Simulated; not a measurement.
# Ba3Ca4Sr4, PBE: a self-consistent calculation at fixed positions

Program: an electronic-structure code (development build), plane waves with its own PAW datasets. The cell is a known structure type with other elements put in, then strained and with its atoms displaced. It was generated, and needn't be a real material.

## Input

Lengths are in Å, energies in eV and positions fractional. Keys for the starting density, mixing and convergence are left out.

```yaml
crystal:
  lattice:
    - [-0.018298, 8.049411, 0.023102]
    - [5.27355, -0.011998, -0.004596]
    - [2.635269, 3.993518, -8.743665]
  atoms:
    - { symbol: Ba, position: [0.019657, 0.010891, 0.984408] }
    - { symbol: Ba, position: [0.621606, 0.139311, 0.720284] }
    - { symbol: Ba, position: [0.3547, 0.847592, 0.253491] }
    - { symbol: Ca, position: [0.640209, 0.495593, 0.011244] }
    - { symbol: Ca, position: [0.309988, 0.505164, 0.99735] }
    - { symbol: Ca, position: [0.215294, 0.207677, 0.566108] }
    - { symbol: Ca, position: [0.78745, 0.78651, 0.416759] }
    - { symbol: Sr, position: [0.63637, 0.367616, 0.358946] }
    - { symbol: Sr, position: [0.039032, 0.313632, 0.36987] }
    - { symbol: Sr, position: [0.358342, 0.638784, 0.651599] }
    - { symbol: Sr, position: [0.982589, 0.636282, 0.636423] }
kpoints:
  mp_grid: { grid: [3, 4, 2], shift: [0.5, 0.5, 0.5] }
magnetization:
  spin_polarized: false
scf:
  occupations: { method: methfessel_paxton, width: 0.0414 }
  lower_state_search: "off"
hamiltonian:
  pseudopotentials: { kind: paw }
  xc: pbe
basis:
  ecutwfc: 420
```

## Result

- Free energy: -39282.5770 eV per cell, -3571.1434 eV per atom (its zero depends on the PAW datasets)
- Energy extrapolated to zero smearing: -39282.5763 eV per cell
- Valence electrons: 110
- k-points at the start of the run: 12
- Spin: not polarised

Electrons near each atom are the smooth valence density's integral over a sphere (radii in Å: Ba 1.40, Ca 1.40, Sr 1.40). The spheres may overlap, only waves up to 11 Å⁻¹ are summed, and the values aren't ionic charges.

| Atom | Electrons |
|---|---|
| Ba 1 | 7.39 |
| Ba 2 | 7.47 |
| Ba 3 | 7.47 |
| Ca 4 | 8.52 |
| Ca 5 | 8.59 |
| Ca 6 | 8.75 |
| Ca 7 | 8.68 |
| Sr 8 | 8.26 |
| Sr 9 | 8.30 |
| Sr 10 | 8.27 |
| Sr 11 | 8.26 |

Long-wave Fourier components of the smooth valence density, as its integral over the cell times exp(-iG·r), in electrons:

| h k l | d, Å | Re | Im |
|---|---|---|---|
| 0 0 1 | 8.753 | -14.1 | -0.08 |
| 1 0 0 | 7.329 | -1.91 | -4.60 |
| 1 0 1 | 7.297 | -3.07 | -1.89 |
| 0 1 1 | 5.052 | -3.00 | 1.69 |
| 0 1 0 | 5.047 | -14.3 | -1.03 |
| 1 0 -1 | 4.737 | -12.0 | -2.10 |
| 1 0 2 | 4.712 | -7.19 | 1.43 |
| 1 -1 0 | 4.420 | 8.82 | 1.08 |
| 1 1 1 | 4.402 | 6.46 | -0.70 |
| 0 0 2 | 4.376 | 12.5 | -0.31 |
| 2 0 1 | 4.025 | 3.48 | 1.84 |
| 1 -1 -1 | 3.953 | 5.37 | 3.33 |
| 1 -1 1 | 3.938 | 3.48 | -1.85 |
| 1 1 0 | 3.935 | 5.85 | -0.49 |

This state isn't known to be the ground state.
